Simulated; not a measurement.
# Sb4Mn4Eu2, PBE: a self-consistent calculation at fixed positions

Program: an electronic-structure code (development build), plane waves with its own PAW datasets. The cell is strained, with displaced atoms. It was generated, and needn't be a real material.

## Input

Lengths are in Å, energies in eV and positions fractional. Keys for the starting density, mixing and convergence are left out.

```yaml
crystal:
  lattice:
    - [7.119557, 3.935584, 0.058739]
    - [-2.359019, 3.911046, 0.04834]
    - [4.748003, 0.11086, 7.440302]
  atoms:
    - { symbol: Sb, position: [0.026476, 0.620076, 0.25101] }
    - { symbol: Sb, position: [0.532635, 0.12774, 0.261325] }
    - { symbol: Sb, position: [0.486853, 0.900728, 0.723843] }
    - { symbol: Sb, position: [0.970044, 0.392257, 0.729764] }
    - { symbol: Mn, position: [0.335372, 0.32831, 0.630006] }
    - { symbol: Mn, position: [0.844578, 0.776205, 0.606149] }
    - { symbol: Mn, position: [0.133717, 0.18726, 0.38754] }
    - { symbol: Mn, position: [0.63736, 0.644406, 0.39298] }
    - { symbol: Eu, position: [0.015618, 0.983594, 0.987013] }
    - { symbol: Eu, position: [0.503716, 0.473189, 0.007649] }
kpoints:
  mp_grid: { grid: [3, 4, 3], shift: [0.0, 0.5, 0.0] }
magnetization:
  spin_polarized: false
scf:
  occupations: { method: fermi_dirac }
  lower_state_search: "off"
hamiltonian:
  pseudopotentials: { kind: paw }
  xc: pbe
basis:
  ecutwfc: 420
```

## Result

- Free energy: -59049.4020 eV per cell, -5904.9402 eV per atom (its zero depends on the PAW datasets)
- Energy extrapolated to zero smearing: -59048.1613 eV per cell
- Valence electrons: 154
- k-points at the start of the run: 18
- Spin: not polarised

Electrons near each atom are the smooth valence density's integral over a sphere (radii in Å: Sb 1.40, Mn 1.40, Eu 1.40). The spheres may overlap, only waves up to 11 Å⁻¹ are summed, and the values aren't ionic charges.

| Atom | Electrons |
|---|---|
| Sb 1 | 13.17 |
| Sb 2 | 13.16 |
| Sb 3 | 13.23 |
| Sb 4 | 13.22 |
| Mn 5 | 14.10 |
| Mn 6 | 14.18 |
| Mn 7 | 14.10 |
| Mn 8 | 14.21 |
| Eu 9 | 14.66 |
| Eu 10 | 14.66 |

Long-wave Fourier components of the smooth valence density, as its integral over the cell times exp(-iG·r), in electrons:

| h k l | d, Å | Re | Im |
|---|---|---|---|
| 0 0 1 | 7.433 | -17.1 | 1.30 |
| 1 0 1 | 7.179 | 0.72 | -1.77 |
| 1 0 0 | 7.086 | 0.76 | 0.58 |
| 0 1 0 | 4.389 | -6.67 | -2.07 |
| 0 1 -1 | 4.336 | 4.99 | -2.51 |
| 1 0 2 | 4.261 | 0.53 | 3.74 |
| 1 0 -1 | 4.202 | -0.68 | -3.02 |
| 2 0 1 | 4.064 | -13.7 | -5.20 |
| 1 -1 1 | 4.045 | -24.5 | -4.57 |
| 1 1 0 | 3.916 | -26.3 | 0.23 |
| 0 0 2 | 3.717 | -11.6 | -3.71 |
| 2 0 2 | 3.589 | 27.9 | 0.17 |
| 1 -1 0 | 3.571 | 31.0 | -6.64 |
| 2 0 0 | 3.543 | 46.9 | -6.65 |

This state isn't known to be the ground state.
